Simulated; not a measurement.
# IB6Hf2Co4Sn2, a composed functional: a self-consistent calculation at fixed positions

Program: an electronic-structure code (development build), plane waves with its own PAW datasets. The cell is a stack of two films. It was generated, and needn't be a real material.

## Input

Lengths are in Å, energies in eV and positions fractional. Keys for the starting density, mixing and convergence are left out.

```yaml
crystal:
  lattice:
    - [4.264395, 0.099324, 0.05762]
    - [-0.099324, -4.4419, 0.094762]
    - [0.144825, -0.238179, 10.917829]
  atoms:
    - { symbol: I, position: [0.790745, 0.834265, 0.256964] }
    - { symbol: B, position: [0.9713, 0.318715, 0.054068] }
    - { symbol: B, position: [0.275168, 0.328668, 0.332601] }
    - { symbol: B, position: [0.555607, 0.306398, 0.060218] }
    - { symbol: B, position: [0.279912, 0.313386, 0.175195] }
    - { symbol: B, position: [0.255846, 0.028217, 0.055829] }
    - { symbol: B, position: [0.257928, 0.627946, 0.052381] }
    - { symbol: Hf, position: [0.002469, 0.131661, 0.482468] }
    - { symbol: Hf, position: [0.4889, 0.632423, 0.757463] }
    - { symbol: Co, position: [0.496195, 0.115165, 0.619976] }
    - { symbol: Co, position: [0.99722, 0.634597, 0.909004] }
    - { symbol: Co, position: [0.00563, 0.618682, 0.623631] }
    - { symbol: Co, position: [0.493833, 0.129594, 0.908927] }
    - { symbol: Sn, position: [0.465656, 0.637536, 0.48319] }
    - { symbol: Sn, position: [0.985388, 0.12473, 0.77139] }
kpoints:
  mp_grid: { grid: [4, 4, 2], shift: [0.5, 0.0, 0.0] }
magnetization:
  spin_polarized: false
scf:
  occupations: { method: fermi_dirac }
  lower_state_search: "off"
hamiltonian:
  pseudopotentials: { kind: paw }
  xc: { exchange: rpw86, correlation: pbe }
basis:
  ecutwfc: 420
```

## Result

- Free energy: -72853.3140 eV per cell, -4856.8876 eV per atom (its zero depends on the PAW datasets)
- Energy extrapolated to zero smearing: -72853.1286 eV per cell
- Valence electrons: 183
- k-points at the start of the run: 16
- Spin: not polarised

Electrons near each atom are the smooth valence density's integral over a sphere (radii in Å: I 1.40, B 1.15, Hf 1.40, Co 1.39, Sn 1.40). The spheres may overlap, only waves up to 11 Å⁻¹ are summed, and the values aren't ionic charges.

| Atom | Electrons |
|---|---|
| I 1 | 15.05 |
| B 2 | 3.16 |
| B 3 | 2.89 |
| B 4 | 3.41 |
| B 5 | 3.24 |
| B 6 | 3.35 |
| B 7 | 3.12 |
| Hf 8 | 24.29 |
| Hf 9 | 24.22 |
| Co 10 | 16.98 |
| Co 11 | 16.96 |
| Co 12 | 17.03 |
| Co 13 | 17.17 |
| Sn 14 | 12.57 |
| Sn 15 | 12.57 |

Long-wave Fourier components of the smooth valence density, as its integral over the cell times exp(-iG·r), in electrons:

| h k l | d, Å | Re | Im |
|---|---|---|---|
| 0 0 1 | 10.907 | -21.4 | 49.9 |
| 0 0 2 | 5.454 | 4.22 | 4.91 |
| 0 1 0 | 4.435 | 5.02 | 5.84 |
| 1 0 0 | 4.260 | 2.71 | 0.96 |
| 0 1 1 | 4.173 | -10.8 | -7.45 |
| 0 1 -1 | 4.047 | -5.27 | 16.3 |
| 1 0 1 | 4.006 | -1.51 | -14.0 |
| 1 0 -1 | 3.930 | -18.6 | 13.4 |
| 0 0 3 | 3.636 | -14.4 | 16.4 |
| 0 1 2 | 3.518 | 7.98 | -21.7 |
| 1 0 2 | 3.404 | 14.2 | -9.36 |
| 0 1 -2 | 3.369 | 8.58 | -27.1 |
| 1 0 -2 | 3.312 | 18.8 | -15.8 |
| 1 -1 0 | 3.146 | 7.91 | 7.18 |

This state isn't known to be the ground state.
